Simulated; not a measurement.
# YSi2Au2, r2SCAN: a self-consistent calculation at fixed positions

Program: an electronic-structure code (development build), plane waves with its own PAW datasets. The cell is a known structure type with other elements put in, then strained and with its atoms displaced. It was generated, and needn't be a real material.

## Input

Lengths are in Å, energies in eV and positions fractional. Keys for the starting density, mixing and convergence are left out.

```yaml
crystal:
  lattice:
    - [0.002073, 4.248084, -0.061964]
    - [4.211961, 0.002073, 0.023246]
    - [2.079735, 2.197801, -4.939491]
  atoms:
    - { symbol: "Y", position: [0.951447, 0.971598, 0.031919] }
    - { symbol: Si, position: [0.363931, 0.342656, 0.222528] }
    - { symbol: Si, position: [0.583218, 0.493473, 0.744783] }
    - { symbol: Au, position: [0.796325, 0.251632, 0.448443] }
    - { symbol: Au, position: [0.287441, 0.79917, 0.500527] }
kpoints:
  mp_grid: { grid: [5, 5, 4], shift: [0.5, 0.5, 0.0] }
magnetization:
  spin_polarized: false
scf:
  occupations: { method: fermi_dirac }
  lower_state_search: "off"
hamiltonian:
  pseudopotentials: { kind: paw }
  xc: r2scan
basis:
  ecutwfc: 500
```

## Result

- Free energy: -31465.7857 eV per cell, -6293.1571 eV per atom (its zero depends on the PAW datasets)
- Energy extrapolated to zero smearing: -31465.7572 eV per cell
- Valence electrons: 57
- k-points at the start of the run: 51
- Spin: not polarised

Electrons near each atom are the smooth valence density's integral over a sphere (radii in Å: Y 1.40, Si 1.40, Au 1.40). The spheres may overlap, only waves up to 11 Å⁻¹ are summed, and the values aren't ionic charges.

| Atom | Electrons |
|---|---|
| Y 1 | 8.89 |
| Si 2 | 4.18 |
| Si 3 | 3.96 |
| Au 4 | 18.44 |
| Au 5 | 18.31 |

Long-wave Fourier components of the smooth valence density, as its integral over the cell times exp(-iG·r), in electrons:

| h k l | d, Å | Re | Im |
|---|---|---|---|
| 0 0 1 | 4.918 | -22.3 | -6.50 |
| 1 0 1 | 3.941 | 8.02 | -0.40 |
| 0 1 0 | 3.887 | 7.82 | -1.15 |
| 1 0 0 | 3.858 | 4.27 | 1.34 |
| 0 1 1 | 3.856 | -3.53 | -1.32 |
| 1 1 1 | 2.992 | -15.3 | 8.84 |
| 1 -1 0 | 2.989 | -15.8 | 2.32 |
| 1 0 2 | 2.633 | -0.83 | -0.47 |
| 0 1 -1 | 2.601 | 4.72 | 1.69 |
| 1 -1 1 | 2.587 | 24.8 | 0.74 |
| 0 1 2 | 2.574 | 13.9 | 1.15 |
| 1 1 2 | 2.571 | 22.0 | -1.85 |
| 1 0 -1 | 2.559 | 0.84 | 3.68 |
| 1 1 0 | 2.542 | 21.9 | -5.90 |

This state isn't known to be the ground state.
